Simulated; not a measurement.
# Co2P2, r2SCAN: a self-consistent calculation at fixed positions

Program: an electronic-structure code (development build), plane waves with its own PAW datasets. The cell is a known structure type with other elements put in, at an estimated volume. It was generated, and needn't be a real material.

## Input

Lengths are in Å, energies in eV and positions fractional. Keys for the starting density, mixing and convergence are left out.

```yaml
crystal:
  lattice:
    - [2.621547, 2.621547, 5.243094]
    - [5.243094, 2.621547, 2.621547]
    - [2.621547, 5.243094, 2.621547]
  atoms:
    - { symbol: Co, position: [0.0, 0.0, 0.0], spin: 3.0 }
    - { symbol: Co, position: [0.5, 0.5, 0.5], spin: -3.0 }
    - { symbol: P, position: [0.125, 0.125, 0.125] }
    - { symbol: P, position: [0.625, 0.625, 0.625] }
kpoints:
  mp_grid: { grid: [6, 6, 6], shift: [0.5, 0.5, 0.5] }
magnetization:
  spin_polarized: true
scf:
  occupations: { method: fermi_dirac }
hamiltonian:
  pseudopotentials: { kind: paw }
  xc: r2scan
basis:
  ecutwfc: 500
```

## Result

- Free energy: -11781.1720 eV per cell, -2945.2930 eV per atom (its zero depends on the PAW datasets)
- Energy extrapolated to zero smearing: -11781.1290 eV per cell
- Valence electrons: 44
- k-points at the start of the run: 28
- Spin: collinear
- Total spin moment of the cell: about 0.0 μB

Electrons near each atom are the smooth valence density's integral over a sphere (radii in Å: Co 1.39, P 1.39). The spheres may overlap, only waves up to 11 Å⁻¹ are summed, and the values aren't ionic charges. The spin moments are the program's own, from other spheres that don't overlap.

| Atom | Electrons | Spin moment, μB |
|---|---|---|
| Co 1 | 16.89 | 1.23 |
| Co 2 | 16.89 | -1.23 |
| P 3 | 4.64 | 0.07 |
| P 4 | 4.64 | -0.07 |

Long-wave Fourier components of the smooth valence density, as its integral over the cell times exp(-iG·r), in electrons:

| h k l | d, Å | Re | Im |
|---|---|---|---|
| 2 2 2 | 3.027 | 25.2 | 3.56 |
| 0 1 1 | 3.027 | 25.2 | -3.56 |
| 1 0 1 | 3.027 | 25.2 | -3.56 |
| 1 1 0 | 3.027 | 25.2 | -3.56 |
| 1 1 2 | 2.622 | 20.9 | 0.01 |
| 2 1 1 | 2.622 | 20.9 | 0.01 |
| 1 2 1 | 2.622 | 20.9 | 0.01 |
| 1 0 -1 | 1.854 | 18.1 | 0.00 |
| 3 2 3 | 1.854 | 18.1 | -0.01 |
| 0 1 -1 | 1.854 | 18.1 | 0.00 |
| 1 -1 0 | 1.854 | 18.1 | 0.00 |
| 3 3 2 | 1.854 | 18.1 | -0.01 |
| 2 3 3 | 1.854 | 18.1 | -0.01 |
| 0 0 2 | 1.581 | 15.1 | 0.39 |

This state isn't known to be the ground state.
